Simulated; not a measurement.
# K3F3O3Mo, a composed functional: a self-consistent calculation at fixed positions

Program: an electronic-structure code (development build), plane waves with its own PAW datasets. The cell is a known structure type with other elements put in, at an estimated volume. It was generated, and needn't be a real material.

## Input

Lengths are in Å, energies in eV and positions fractional. Keys for the starting density, mixing and convergence are left out.

```yaml
crystal:
  lattice:
    - [0.0, -3.622622, 5.211602]
    - [3.06098, -1.937471, -5.211602]
    - [6.580274, 0.0, 0.0]
  atoms:
    - { symbol: K, position: [0.2275, 0.455, 0.3175] }
    - { symbol: F, position: [0.8246, 0.9566, 0.6908] }
    - { symbol: F, position: [0.3526, 0.1772, 0.6908] }
    - { symbol: F, position: [0.132, 0.4846, 0.6908] }
    - { symbol: O, position: [0.2542, 0.1548, 0.1533] }
    - { symbol: O, position: [0.6919, 0.9461, 0.1533] }
    - { symbol: O, position: [0.9006, 0.5925, 0.1533] }
    - { symbol: Mo, position: [0.0, 0.0, 0.0] }
    - { symbol: K, position: [0.7349, 0.4698, 0.7953] }
    - { symbol: K, position: [0.51, 0.02, 0.47] }
kpoints:
  mp_grid: { grid: [2, 3, 2], shift: [0, 0, 0] }
magnetization:
  spin_polarized: false
scf:
  occupations: { method: fermi_dirac }
hamiltonian:
  pseudopotentials: { kind: paw }
  xc:
    exchange: pbe
    correlation: pbe
    exx: { coeff: 0.297, omega: 0.114 }
basis:
  ecutwfc: 420
```

## Result

The hybrid ran on the mesh above. Its free energy and density were then corrected to a 4×4×4 mesh, by adding the change that a PBE run showed between the two meshes.

- Free energy: -13705.0422 eV per cell, -1370.5042 eV per atom (its zero depends on the PAW datasets)
- Valence electrons: 80
- k-points at the start of the run: 8
- Spin: not polarised

Electrons near each atom are the smooth valence density's integral over a sphere (radii in Å: K 1.40, F 0.96, O 0.95, Mo 1.40). The spheres may overlap, only waves up to 11 Å⁻¹ are summed, and the values aren't ionic charges.

| Atom | Electrons |
|---|---|
| K 1 | 7.87 |
| F 2 | 6.71 |
| F 3 | 6.71 |
| F 4 | 6.71 |
| O 5 | 5.53 |
| O 6 | 5.53 |
| O 7 | 5.53 |
| Mo 8 | 12.24 |
| K 9 | 7.86 |
| K 10 | 7.88 |

Long-wave Fourier components of the smooth valence density, as the integral over the cell of the density times exp(-iG·r), in electrons:

| h k l | d, Å | Re | Im |
|---|---|---|---|
| 0 0 1 | 5.465 | 5.26 | 3.73 |
| 1 -1 0 | 5.212 | 9.82 | 0.88 |
| 0 1 1 | 5.212 | 9.82 | 0.88 |
| 1 0 0 | 5.212 | 9.82 | -0.88 |
| 0 1 0 | 4.566 | 9.91 | -8.32 |
| 1 0 1 | 4.566 | 9.91 | 8.32 |
| 1 -1 -1 | 4.566 | 9.91 | -8.32 |
| 1 -1 1 | 3.286 | 17.6 | -5.35 |
| 1 0 -1 | 3.286 | 17.6 | 5.35 |
| 0 1 2 | 3.286 | 17.6 | -5.35 |
| 1 -2 -1 | 3.174 | 11.2 | -2.05 |
| 2 -1 0 | 3.174 | 11.2 | 2.05 |
| 1 1 1 | 3.174 | 11.2 | -2.05 |
| 0 1 -1 | 2.816 | 0.30 | 4.11 |

This state isn't known to be the ground state.
